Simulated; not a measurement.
# Rh3Nb, r2SCAN: a self-consistent calculation at fixed positions

Program: an electronic-structure code (development build), plane waves with its own PAW datasets. The cell is a known structure type with other elements put in, then strained and with its atoms displaced. It was generated, and needn't be a real material.

## Input

Lengths are in Å, energies in eV and positions fractional. Keys for the starting density, mixing and convergence are left out.

```yaml
crystal:
  lattice:
    - [3.828625, 0.01588, -0.015854]
    - [0.01588, 3.820295, -0.005106]
    - [-0.015854, -0.005106, 3.862605]
  atoms:
    - { symbol: Rh, position: [0.002805, 0.463833, 0.534025] }
    - { symbol: Rh, position: [0.528064, 0.989387, 0.482592] }
    - { symbol: Rh, position: [0.513833, 0.500466, 0.961064] }
    - { symbol: Nb, position: [0.007637, 0.023018, 0.949919] }
kpoints:
  mp_grid: { grid: [5, 5, 5], shift: [0.0, 0.0, 0.0] }
magnetization:
  spin_polarized: false
scf:
  occupations: { method: fermi_dirac, width: 0.0258 }
  lower_state_search: "off"
hamiltonian:
  pseudopotentials: { kind: paw }
  xc: r2scan
basis:
  ecutwfc: 500
```

## Result

- Free energy: -23810.9160 eV per cell, -5952.7290 eV per atom (its zero depends on the PAW datasets)
- Energy extrapolated to zero smearing: -23810.9127 eV per cell
- Valence electrons: 64
- k-points at the start of the run: 63
- Spin: not polarised

Electrons near each atom are the smooth valence density's integral over a sphere (radii in Å: Rh 1.40, Nb 1.40). The spheres may overlap, only waves up to 11 Å⁻¹ are summed, and the values aren't ionic charges.

| Atom | Electrons |
|---|---|
| Rh 1 | 16.77 |
| Rh 2 | 16.62 |
| Rh 3 | 16.66 |
| Nb 4 | 11.69 |

Long-wave Fourier components of the smooth valence density, as the integral over the cell of the density times exp(-iG·r), in electrons:

| h k l | d, Å | Re | Im |
|---|---|---|---|
| 0 0 1 | 3.862 | -4.65 | 7.08 |
| 1 0 0 | 3.828 | -3.99 | 2.71 |
| 0 1 0 | 3.820 | -3.99 | -3.22 |
| 1 0 -1 | 2.730 | -3.88 | -3.68 |
| 0 1 -1 | 2.720 | -5.08 | 4.32 |
| 1 1 0 | 2.716 | -3.68 | -3.01 |
| 0 1 1 | 2.713 | -3.46 | -2.90 |
| 1 0 1 | 2.708 | -3.64 | 1.69 |
| 1 -1 0 | 2.693 | -3.27 | 4.50 |
| 1 1 -1 | 2.229 | 25.8 | -3.20 |
| 1 1 1 | 2.213 | 27.3 | 1.69 |
| 1 -1 -1 | 2.213 | 26.5 | -6.33 |
| 1 -1 1 | 2.205 | 26.0 | -1.45 |
| 0 0 2 | 1.931 | 20.1 | 3.69 |

This state isn't known to be the ground state.
